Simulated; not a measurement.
# Cs2Cd2Cl6, a composed functional: a self-consistent calculation at fixed positions

Program: an electronic-structure code (development build), plane waves with its own PAW datasets. The cell is a known structure type with other elements put in, at an estimated volume. It was generated, and needn't be a real material.

## Input

Lengths are in Å, energies in eV and positions fractional. Keys for the starting density, mixing and convergence are left out.

```yaml
crystal:
  lattice:
    - [3.775097, 6.538658, 0.0]
    - [-3.775097, 6.538658, 0.0]
    - [0.0, 0.0, 6.586794]
  atoms:
    - { symbol: Cs, position: [0.3333, 0.3334, 0.6336] }
    - { symbol: Cs, position: [0.6666, 0.6667, 0.1336] }
    - { symbol: Cd, position: [0.0, 0.0, 0.3784] }
    - { symbol: Cd, position: [0.0, 0.0, 0.8784] }
    - { symbol: Cl, position: [0.33195, 0.83402, 0.6321] }
    - { symbol: Cl, position: [0.16598, 0.16597, 0.1321] }
    - { symbol: Cl, position: [0.83403, 0.33195, 0.6321] }
    - { symbol: Cl, position: [0.66805, 0.16598, 0.1321] }
    - { symbol: Cl, position: [0.83402, 0.83403, 0.6321] }
    - { symbol: Cl, position: [0.16597, 0.66805, 0.1321] }
kpoints:
  mp_grid: { grid: [2, 2, 2], shift: [0, 0, 0] }
magnetization:
  spin_polarized: false
scf:
  occupations: { method: gaussian, width: 0.0422 }
hamiltonian:
  pseudopotentials: { kind: paw }
  xc: { preset: r2scan0, exx: 0.133 }
basis:
  ecutwfc: 500
```

## Result

The hybrid ran on the mesh above. Its free energy and density were then corrected to a 3×3×3 mesh, by adding the change that an r2SCAN run showed between the two meshes.

- Free energy: -34426.5172 eV per cell, -3442.6517 eV per atom (its zero depends on the PAW datasets)
- Valence electrons: 100
- k-points at the start of the run: 6
- Spin: not polarised

Electrons near each atom are the smooth valence density's integral over a sphere (radii in Å: Cs 1.40, Cd 1.40, Cl 1.28). The spheres may overlap, only waves up to 11 Å⁻¹ are summed, and the values aren't ionic charges.

| Atom | Electrons |
|---|---|
| Cs 1 | 6.66 |
| Cs 2 | 6.66 |
| Cd 3 | 18.47 |
| Cd 4 | 18.47 |
| Cl 5 | 6.20 |
| Cl 6 | 6.20 |
| Cl 7 | 6.20 |
| Cl 8 | 6.20 |
| Cl 9 | 6.20 |
| Cl 10 | 6.20 |

Long-wave Fourier components of the smooth valence density, as its integral over the cell times exp(-iG·r), in electrons:

| h k l | d, Å | Re | Im |
|---|---|---|---|
| 0 1 0 | 6.539 | 35.5 | 0.00 |
| 1 0 0 | 6.539 | 35.5 | 0.00 |
| 1 1 0 | 6.539 | 35.5 | 0.00 |
| 0 1 1 | 4.641 | 0.21 | 0.07 |
| 0 1 -1 | 4.641 | -0.21 | 0.07 |
| 1 0 1 | 4.641 | 0.21 | 0.07 |
| 1 0 -1 | 4.641 | -0.21 | 0.07 |
| 1 1 1 | 4.641 | -0.21 | -0.07 |
| 1 1 -1 | 4.641 | 0.21 | -0.07 |
| 1 -1 0 | 3.775 | 29.8 | 0.01 |
| 1 2 0 | 3.775 | 29.8 | 0.00 |
| 2 1 0 | 3.775 | 29.8 | 0.00 |
| 0 0 2 | 3.293 | -1.71 | -2.70 |
| 0 2 0 | 3.269 | 12.9 | 0.00 |

This state isn't known to be the ground state.
